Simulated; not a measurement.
# Br8C4H4, a composed functional: a self-consistent calculation at fixed positions

Program: an electronic-structure code (development build), plane waves with its own PAW datasets. The cell is a slab in vacuum. It was generated, and needn't be a real material.

## Input

Lengths are in Å, energies in eV and positions fractional. Keys for the starting density, mixing and convergence are left out.

```yaml
crystal:
  lattice:
    - [8.433264, 0.0, 0.0]
    - [0.200688, -7.363386, 0.0]
    - [0.0, 0.0, 22.45770298]
  atoms:
    - { symbol: Br, position: [0.60942, 0.279587, 0.37854303] }
    - { symbol: Br, position: [0.106834, 0.592712, 0.41591574] }
    - { symbol: Br, position: [0.391573, 0.325933, 0.5644343] }
    - { symbol: Br, position: [0.897149, 0.058752, 0.5223531] }
    - { symbol: Br, position: [0.398296, 0.839526, 0.56176134] }
    - { symbol: Br, position: [0.882023, 0.556636, 0.53340378] }
    - { symbol: Br, position: [0.605811, 0.794573, 0.38800299] }
    - { symbol: Br, position: [0.111468, 0.053578, 0.41326427] }
    - { symbol: C, position: [0.508197, 0.92993, 0.62070543] }
    - { symbol: C, position: [0.995213, 0.458611, 0.46340487] }
    - { symbol: C, position: [0.48726, 0.23, 0.62151071] }
    - { symbol: C, position: [0.009592, 0.180729, 0.470974] }
    - { symbol: H, position: [0.418192, 0.651787, 0.5634339] }
    - { symbol: H, position: [0.903614, 0.746766, 0.52301783] }
    - { symbol: H, position: [0.586043, 0.970497, 0.37848929] }
    - { symbol: H, position: [0.09694, 0.866, 0.40865418] }
kpoints:
  mp_grid: { grid: [2, 3, 1], shift: [0.5, 0.5, 0.0] }
magnetization:
  spin_polarized: false
scf:
  occupations: { method: fermi_dirac, width: 0.035 }
  lower_state_search: "off"
hamiltonian:
  pseudopotentials: { kind: paw }
  xc: { exchange: { b88: 0.75, rpbe: 0.25 }, correlation: pbe }
efield:
  axis: 3
  dipole_correction: true
basis:
  ecutwfc: 420
```

## Result

- Free energy: -23397.2927 eV per cell, -1462.3308 eV per atom (its zero depends on the PAW datasets)
- Energy extrapolated to zero smearing: -23397.2559 eV per cell
- Valence electrons: 76
- k-points at the start of the run: 3
- Spin: not polarised

Electrons near each atom are the smooth valence density's integral over a sphere (radii in Å: Br 1.40, C 1.06, H 0.66). The spheres may overlap, only waves up to 11 Å⁻¹ are summed, and the values aren't ionic charges.

| Atom | Electrons |
|---|---|
| Br 1 | 6.01 |
| Br 2 | 6.40 |
| Br 3 | 6.52 |
| Br 4 | 6.38 |
| Br 5 | 6.63 |
| Br 6 | 6.31 |
| Br 7 | 6.32 |
| Br 8 | 6.55 |
| C 9 | 3.51 |
| C 10 | 3.74 |
| C 11 | 3.61 |
| C 12 | 3.90 |
| H 13 | 0.76 |
| H 14 | 0.69 |
| H 15 | 0.81 |
| H 16 | 0.76 |

Long-wave Fourier components of the smooth valence density, as its integral over the cell times exp(-iG·r), in electrons:

| h k l | d, Å | Re | Im |
|---|---|---|---|
| 0 0 1 | 22.458 | -65.0 | -5.47 |
| 0 0 2 | 11.229 | 37.9 | 7.23 |
| 1 0 0 | 8.430 | -1.28 | 0.63 |
| 1 0 1 | 7.892 | 0.40 | -6.96 |
| 1 0 -1 | 7.892 | -5.89 | 6.95 |
| 0 0 3 | 7.486 | -8.23 | -4.10 |
| 0 1 0 | 7.363 | 4.31 | -3.47 |
| 0 1 1 | 6.997 | -1.97 | 3.97 |
| 0 1 -1 | 6.997 | -3.72 | 1.54 |
| 1 0 2 | 6.742 | 7.97 | 11.1 |
| 1 0 -2 | 6.742 | 15.7 | -13.2 |
| 0 1 2 | 6.157 | -1.79 | -2.80 |
| 0 1 -2 | 6.157 | 0.59 | 0.28 |
| 1 1 0 | 5.622 | -5.17 | -0.85 |

This state isn't known to be the ground state.
